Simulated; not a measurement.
# F6IYK2, a composed functional: a self-consistent calculation at fixed positions

Program: an electronic-structure code (development build), plane waves with its own PAW datasets. The cell is a known structure type with other elements put in, at an estimated volume. It was generated, and needn't be a real material.

## Input

Lengths are in Å, energies in eV and positions fractional. Keys for the starting density, mixing and convergence are left out.

```yaml
crystal:
  lattice:
    - [0.0, 4.582072, 4.582072]
    - [4.582072, 0.0, 4.582072]
    - [4.582072, 4.582072, 0.0]
  atoms:
    - { symbol: F, position: [0.756, 0.244, 0.244] }
    - { symbol: F, position: [0.244, 0.756, 0.244] }
    - { symbol: F, position: [0.244, 0.756, 0.756] }
    - { symbol: F, position: [0.756, 0.244, 0.756] }
    - { symbol: F, position: [0.244, 0.244, 0.756] }
    - { symbol: F, position: [0.756, 0.756, 0.244] }
    - { symbol: I, position: [0.5, 0.5, 0.5] }
    - { symbol: "Y", position: [0.0, 0.0, 0.0] }
    - { symbol: K, position: [0.25, 0.25, 0.25] }
    - { symbol: K, position: [0.75, 0.75, 0.75] }
kpoints:
  mp_grid: { grid: [2, 2, 2], shift: [0, 0, 0] }
magnetization:
  spin_polarized: false
scf:
  occupations: { method: fermi_dirac, width: 0.0516 }
hamiltonian:
  pseudopotentials: { kind: paw }
  xc:
    exchange: pbe
    correlation: pbe
    exx: { coeff: 0.189, omega: 0.2 }
basis:
  ecutwfc: 420
```

## Result

The hybrid ran on the mesh above. Its free energy and density were then corrected to a 4×4×4 mesh, by adding the change that a PBE run showed between the two meshes.

- Free energy: -19299.0145 eV per cell, -1929.9015 eV per atom (its zero depends on the PAW datasets)
- Valence electrons: 88
- k-points at the start of the run: 3
- Spin: not polarised

Electrons near each atom are the smooth valence density's integral over a sphere (radii in Å: F 0.96, I 1.40, Y 1.40, K 1.40). The spheres may overlap, only waves up to 11 Å⁻¹ are summed, and the values aren't ionic charges.

| Atom | Electrons |
|---|---|
| F 1 | 6.73 |
| F 2 | 6.73 |
| F 3 | 6.73 |
| F 4 | 6.73 |
| F 5 | 6.73 |
| F 6 | 6.73 |
| I 7 | 15.01 |
| Y 8 | 8.91 |
| K 9 | 7.78 |
| K 10 | 7.78 |

Long-wave Fourier components of the smooth valence density, as its integral over the cell times exp(-iG·r), in electrons:

| h k l | d, Å | Re | Im |
|---|---|---|---|
| 0 0 1 | 5.291 | -4.43 | 0.00 |
| 0 1 0 | 5.291 | -4.43 | 0.00 |
| 1 0 0 | 5.291 | -4.43 | 0.00 |
| 1 1 1 | 5.291 | -4.43 | 0.00 |
| 0 1 1 | 4.582 | 20.3 | 0.00 |
| 1 0 1 | 4.582 | 20.3 | 0.00 |
| 1 1 0 | 4.582 | 20.3 | 0.00 |
| 0 1 -1 | 3.240 | 15.7 | 0.00 |
| 1 0 -1 | 3.240 | 15.7 | 0.00 |
| 1 1 2 | 3.240 | 15.7 | 0.00 |
| 1 2 1 | 3.240 | 15.7 | 0.00 |
| 1 -1 0 | 3.240 | 15.7 | 0.00 |
| 2 1 1 | 3.240 | 15.7 | 0.00 |
| 0 1 2 | 2.763 | -4.95 | 0.00 |

This state isn't known to be the ground state.
